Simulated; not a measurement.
# Bi2Si2Se4, PBE: a self-consistent calculation at fixed positions

Program: an electronic-structure code (development build), plane waves with its own PAW datasets. The cell is a known structure type with other elements put in, then strained and with its atoms displaced. It was generated, and needn't be a real material.

## Input

Lengths are in Å, energies in eV and positions fractional. Keys for the starting density, mixing and convergence are left out.

```yaml
crystal:
  lattice:
    - [-0.186054, -0.071444, 6.257034]
    - [4.010146, -4.127577, 3.056602]
    - [4.057327, 3.988704, -3.29009]
  atoms:
    - { symbol: Bi, position: [0.221873, 0.007828, 0.019439] }
    - { symbol: Bi, position: [0.761682, 0.992536, 0.005426] }
    - { symbol: Si, position: [0.72071, 0.50916, 0.488693] }
    - { symbol: Si, position: [0.257127, 0.511056, 0.522028] }
    - { symbol: Se, position: [0.663175, 0.494096, 0.834082] }
    - { symbol: Se, position: [0.174497, 0.159984, 0.523945] }
    - { symbol: Se, position: [0.337112, 0.497713, 0.191837] }
    - { symbol: Se, position: [0.862208, 0.836025, 0.538843] }
kpoints:
  mp_grid: { grid: [4, 3, 3], shift: [0.0, 0.0, 0.0] }
magnetization:
  spin_polarized: false
scf:
  occupations: { method: fermi_dirac }
  lower_state_search: "off"
hamiltonian:
  pseudopotentials: { kind: paw }
  xc: pbe
basis:
  ecutwfc: 420
```

## Result

- Free energy: -47940.0390 eV per cell, -5992.5049 eV per atom (its zero depends on the PAW datasets)
- Energy extrapolated to zero smearing: -47939.9611 eV per cell
- Valence electrons: 102
- k-points at the start of the run: 19
- Spin: not polarised

Electrons near each atom are the smooth valence density's integral over a sphere (radii in Å: Bi 1.40, Si 1.40, Se 1.40). The spheres may overlap, only waves up to 11 Å⁻¹ are summed, and the values aren't ionic charges.

| Atom | Electrons |
|---|---|
| Bi 1 | 12.74 |
| Bi 2 | 12.74 |
| Si 3 | 3.38 |
| Si 4 | 3.39 |
| Se 5 | 15.06 |
| Se 6 | 14.87 |
| Se 7 | 15.14 |
| Se 8 | 14.94 |

Long-wave Fourier components of the smooth valence density, as its integral over the cell times exp(-iG·r), in electrons:

| h k l | d, Å | Re | Im |
|---|---|---|---|
| 0 1 0 | 5.793 | 5.58 | -0.24 |
| 0 0 1 | 5.591 | 3.32 | 2.83 |
| 1 0 -1 | 5.084 | 4.71 | 0.56 |
| 1 1 -1 | 4.992 | 0.55 | 0.00 |
| 1 0 0 | 4.877 | 3.17 | -1.60 |
| 1 1 0 | 4.801 | 5.44 | 1.58 |
| 0 1 1 | 4.027 | -0.79 | 1.26 |
| 0 1 -1 | 4.020 | 0.87 | -2.25 |
| 1 -1 -1 | 3.214 | -31.6 | -1.77 |
| 1 0 -2 | 3.174 | 36.0 | 7.32 |
| 1 -1 0 | 3.158 | 36.8 | -2.98 |
| 1 1 -2 | 3.149 | -30.1 | -6.82 |
| 1 2 -1 | 3.144 | 35.2 | 4.08 |
| 2 1 -1 | 3.124 | 26.6 | -1.19 |

This state isn't known to be the ground state.
